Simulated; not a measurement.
# AsHo, PBE: a self-consistent calculation at fixed positions

Program: an electronic-structure code (development build), plane waves with its own PAW datasets. The cell is a known structure type with other elements put in, then strained and with its atoms displaced. It was generated, and needn't be a real material.

## Input

Lengths are in Å, energies in eV and positions fractional. Keys for the starting density, mixing and convergence are left out.

```yaml
crystal:
  lattice:
    - [3.580304, 0.008038, 0.008908]
    - [0.008038, 3.523158, -0.015811]
    - [0.010036, -0.017813, 3.969933]
  atoms:
    - { symbol: As, position: [0.986521, 0.9904, 0.000641] }
    - { symbol: Ho, position: [0.547684, 0.436074, 0.486061] }
kpoints:
  mp_grid: { grid: [5, 5, 5], shift: [0.0, 0.5, 0.5] }
magnetization:
  spin_polarized: false
scf:
  occupations: { method: fermi_dirac }
  lower_state_search: "off"
hamiltonian:
  pseudopotentials: { kind: paw }
  xc: pbe
basis:
  ecutwfc: 420
```

## Result

- Free energy: -16175.1599 eV per cell, -8087.5800 eV per atom (its zero depends on the PAW datasets)
- Energy extrapolated to zero smearing: -16174.8249 eV per cell
- Valence electrons: 36
- k-points at the start of the run: 63
- Spin: not polarised

Electrons near each atom are the smooth valence density's integral over a sphere (radii in Å: As 1.40, Ho 1.40). The spheres may overlap, only waves up to 11 Å⁻¹ are summed, and the values aren't ionic charges.

| Atom | Electrons |
|---|---|
| As 1 | 13.99 |
| Ho 2 | 18.91 |

Long-wave Fourier components of the smooth valence density, as its integral over the cell times exp(-iG·r), in electrons:

| h k l | d, Å | Re | Im |
|---|---|---|---|
| 0 0 1 | 3.970 | -4.02 | -1.45 |
| 1 0 0 | 3.580 | -3.23 | 5.45 |
| 0 1 0 | 3.523 | -2.64 | -5.21 |
| 1 0 1 | 2.665 | 21.4 | -1.88 |
| 1 0 -1 | 2.652 | 20.6 | -3.88 |
| 0 1 -1 | 2.647 | 21.0 | 4.42 |
| 0 1 1 | 2.623 | 20.0 | 6.30 |
| 1 1 0 | 2.517 | 20.6 | 2.49 |
| 1 -1 0 | 2.505 | 17.9 | -7.44 |
| 1 1 -1 | 2.128 | -2.76 | 0.96 |
| 1 -1 1 | 2.128 | -0.83 | 6.04 |
| 1 1 1 | 2.123 | -2.57 | -0.86 |
| 1 -1 -1 | 2.109 | 0.30 | 7.39 |
| 0 0 2 | 1.985 | 16.2 | 1.57 |

This state isn't known to be the ground state.
